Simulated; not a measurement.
# H8Ru2Mg4, a composed functional: a self-consistent calculation at fixed positions

Program: an electronic-structure code (development build), plane waves with its own PAW datasets. The cell matches entry 1539834 of the Crystallography Open Database, at 0.972 times its volume per atom.

## Input

Lengths are in Å, energies in eV and positions fractional. Keys for the starting density, mixing and convergence are left out.

```yaml
crystal:
  lattice:
    - [3.453067, 4.146058, 0.0]
    - [3.453067, -4.146058, 0.0]
    - [0.0, 0.0, -4.755335]
  atoms:
    - { symbol: H, position: [0.277, 0.723, 0.515] }
    - { symbol: H, position: [0.723, 0.277, 0.015] }
    - { symbol: H, position: [0.723, 0.277, 0.485] }
    - { symbol: H, position: [0.277, 0.723, 0.985] }
    - { symbol: Ru, position: [0.135, 0.865, 0.75] }
    - { symbol: Ru, position: [0.865, 0.135, 0.25] }
    - { symbol: H, position: [0.8779, 0.6541, 0.75] }
    - { symbol: H, position: [0.1221, 0.3459, 0.25] }
    - { symbol: H, position: [0.6541, 0.8779, 0.25] }
    - { symbol: H, position: [0.3459, 0.1221, 0.75] }
    - { symbol: Mg, position: [0.649, 0.931, 0.75] }
    - { symbol: Mg, position: [0.351, 0.069, 0.25] }
    - { symbol: Mg, position: [0.931, 0.649, 0.25] }
    - { symbol: Mg, position: [0.069, 0.351, 0.75] }
kpoints:
  mp_grid: { grid: [4, 4, 4], shift: [0.0, 0.0, 0.5] }
magnetization:
  spin_polarized: false
scf:
  occupations: { method: fermi_dirac }
  lower_state_search: "off"
hamiltonian:
  pseudopotentials: { kind: paw }
  xc: { exchange: r2scan, correlation: pbesol }
basis:
  ecutwfc: 500
```

## Result

- Free energy: -19644.9913 eV per cell, -1403.2137 eV per atom (its zero depends on the PAW datasets)
- Energy extrapolated to zero smearing: -19644.9913 eV per cell
- Valence electrons: 80
- k-points at the start of the run: 14
- Spin: not polarised

Electrons near each atom are the smooth valence density's integral over a sphere (radii in Å: H 0.66, Ru 1.40, Mg 1.40). The spheres may overlap, only waves up to 11 Å⁻¹ are summed, and the values aren't ionic charges.

| Atom | Electrons |
|---|---|
| H 1 | 0.74 |
| H 2 | 0.74 |
| H 3 | 0.74 |
| H 4 | 0.74 |
| Ru 5 | 15.85 |
| Ru 6 | 15.85 |
| H 7 | 0.76 |
| H 8 | 0.76 |
| H 9 | 0.76 |
| H 10 | 0.76 |
| Mg 11 | 9.09 |
| Mg 12 | 9.09 |
| Mg 13 | 9.09 |
| Mg 14 | 9.09 |

Long-wave Fourier components of the smooth valence density, as the integral over the cell of the density times exp(-iG·r), in electrons:

| h k l | d, Å | Re | Im |
|---|---|---|---|
| 0 1 0 | 5.307 | 23.3 | 0.00 |
| 1 0 0 | 5.307 | 23.3 | 0.00 |
| 1 -1 0 | 4.146 | -12.2 | 0.00 |
| 0 1 1 | 3.542 | -11.3 | 0.00 |
| 0 1 -1 | 3.542 | 11.3 | 0.00 |
| 1 0 1 | 3.542 | 11.3 | 0.00 |
| 1 0 -1 | 3.542 | -11.3 | 0.00 |
| 1 1 0 | 3.453 | -4.38 | 0.00 |
| 1 -1 1 | 3.125 | -5.57 | 0.00 |
| 1 -1 -1 | 3.125 | 5.57 | 0.00 |
| 0 2 0 | 2.653 | -0.28 | 0.00 |
| 2 0 0 | 2.653 | -0.28 | 0.00 |
| 1 -2 0 | 2.566 | -18.3 | 0.00 |
| 2 -1 0 | 2.566 | -18.3 | 0.00 |

This state isn't known to be the ground state.
